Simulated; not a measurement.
# Li2AgSn, a composed functional: a self-consistent calculation at fixed positions

Program: an electronic-structure code (development build), plane waves with its own PAW datasets. The cell is strained, with displaced atoms. It was generated, and needn't be a real material.

## Input

Lengths are in Å, energies in eV and positions fractional. Keys for the starting density, mixing and convergence are left out.

```yaml
crystal:
  lattice:
    - [-0.003397, 3.294157, 3.305136]
    - [3.295633, -0.001444, 3.303183]
    - [3.295364, 3.291936, -0.001175]
  atoms:
    - { symbol: Li, position: [0.481993, 0.500212, 0.499616] }
    - { symbol: Ag, position: [0.755981, 0.744304, 0.757342] }
    - { symbol: Li, position: [0.257402, 0.260154, 0.225801] }
    - { symbol: Sn, position: [0.963477, 0.031191, 0.010302] }
kpoints:
  mp_grid: { grid: [5, 5, 5], shift: [0.0, 0.5, 0.0] }
magnetization:
  spin_polarized: false
scf:
  occupations: { method: fermi_dirac, width: 0.0726 }
  lower_state_search: "off"
hamiltonian:
  pseudopotentials: { kind: paw }
  xc: { exchange: r2scan, correlation: pbesol }
basis:
  ecutwfc: 500
```

## Result

- Free energy: -14072.6296 eV per cell, -3518.1574 eV per atom (its zero depends on the PAW datasets)
- Energy extrapolated to zero smearing: -14072.6214 eV per cell
- Valence electrons: 39
- k-points at the start of the run: 63
- Spin: not polarised

Electrons near each atom are the smooth valence density's integral over a sphere (radii in Å: Li 1.40, Ag 1.40, Sn 1.40). The spheres may overlap, only waves up to 11 Å⁻¹ are summed, and the values aren't ionic charges.

| Atom | Electrons |
|---|---|
| Li 1 | 2.60 |
| Ag 2 | 18.13 |
| Li 3 | 2.69 |
| Sn 4 | 12.32 |

Long-wave Fourier components of the smooth valence density, as the integral over the cell of the density times exp(-iG·r), in electrons:

| h k l | d, Å | Re | Im |
|---|---|---|---|
| 1 0 0 | 3.812 | 7.91 | 14.5 |
| 0 1 0 | 3.809 | 6.87 | 10.6 |
| 0 0 1 | 3.808 | 8.69 | 11.9 |
| 1 1 1 | 3.807 | 6.92 | -13.1 |
| 1 1 0 | 3.305 | -4.67 | 0.77 |
| 0 1 1 | 3.297 | -4.95 | -2.31 |
| 1 0 1 | 3.294 | -4.73 | 2.60 |
| 1 0 -1 | 2.335 | 19.2 | 1.76 |
| 2 1 1 | 2.333 | 19.3 | 0.72 |
| 1 2 1 | 2.333 | 19.3 | -1.38 |
| 0 1 -1 | 2.333 | 19.4 | -0.34 |
| 1 -1 0 | 2.332 | 18.9 | 2.04 |
| 1 1 2 | 2.329 | 19.4 | -1.05 |
| 2 1 0 | 1.993 | 3.43 | -5.80 |

This state isn't known to be the ground state.
